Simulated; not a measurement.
# PdRb2Cl6, a composed functional: a self-consistent calculation at fixed positions

Program: an electronic-structure code (development build), plane waves with its own PAW datasets. The cell is strained, with displaced atoms. It was generated, and needn't be a real material.

## Input

Lengths are in Å, energies in eV and positions fractional. Keys for the starting density, mixing and convergence are left out.

```yaml
crystal:
  lattice:
    - [0.043305, 4.888401, 5.001882]
    - [5.198672, -0.094263, 5.13945]
    - [5.155895, 4.983192, -0.051487]
  atoms:
    - { symbol: Pd, position: [0.988327, 0.996875, 0.005018] }
    - { symbol: Rb, position: [0.256372, 0.240591, 0.248321] }
    - { symbol: Rb, position: [0.744878, 0.752988, 0.745209] }
    - { symbol: Cl, position: [0.753059, 0.239123, 0.236499] }
    - { symbol: Cl, position: [0.234415, 0.764067, 0.2385] }
    - { symbol: Cl, position: [0.238328, 0.754591, 0.76494] }
    - { symbol: Cl, position: [0.782724, 0.228863, 0.736212] }
    - { symbol: Cl, position: [0.241421, 0.238534, 0.752771] }
    - { symbol: Cl, position: [0.758911, 0.769721, 0.228418] }
kpoints:
  mp_grid: { grid: [3, 3, 3], shift: [0.5, 0.0, 0.0] }
magnetization:
  spin_polarized: false
scf:
  occupations: { method: gaussian, width: 0.2051 }
  lower_state_search: "off"
hamiltonian:
  pseudopotentials: { kind: paw }
  xc: { exchange: { rpbe: 0.49, b88: 0.51 }, correlation: lyp }
basis:
  ecutwfc: 420
```

## Result

- Free energy: -20054.2493 eV per cell, -2228.2499 eV per atom (its zero depends on the PAW datasets)
- Energy extrapolated to zero smearing: -20054.2492 eV per cell
- Valence electrons: 78
- k-points at the start of the run: 14
- Spin: not polarised

Electrons near each atom are the smooth valence density's integral over a sphere (radii in Å: Pd 1.40, Rb 1.40, Cl 1.28). The spheres may overlap, only waves up to 11 Å⁻¹ are summed, and the values aren't ionic charges.

| Atom | Electrons |
|---|---|
| Pd 1 | 17.18 |
| Rb 2 | 7.43 |
| Rb 3 | 7.43 |
| Cl 4 | 6.14 |
| Cl 5 | 6.16 |
| Cl 6 | 6.13 |
| Cl 7 | 6.17 |
| Cl 8 | 6.13 |
| Cl 9 | 6.19 |

Long-wave Fourier components of the smooth valence density, as the integral over the cell of the density times exp(-iG·r), in electrons:

| h k l | d, Å | Re | Im |
|---|---|---|---|
| 0 1 0 | 5.968 | 19.3 | 0.31 |
| 0 0 1 | 5.904 | 17.4 | -0.41 |
| 1 1 1 | 5.819 | 18.1 | 1.03 |
| 1 0 0 | 5.755 | 18.0 | 1.02 |
| 0 1 1 | 5.155 | 13.0 | 0.60 |
| 1 1 0 | 5.093 | 13.0 | 1.66 |
| 1 0 1 | 4.980 | 13.0 | 1.01 |
| 1 2 1 | 3.654 | 14.5 | 1.66 |
| 0 1 -1 | 3.630 | 14.5 | 2.12 |
| 1 0 -1 | 3.593 | 14.2 | 0.24 |
| 1 1 2 | 3.583 | 14.4 | 0.30 |
| 1 -1 0 | 3.581 | 14.5 | 1.24 |
| 2 1 1 | 3.496 | 14.1 | 2.41 |
| 0 2 1 | 3.120 | 12.4 | 0.23 |

This state isn't known to be the ground state.
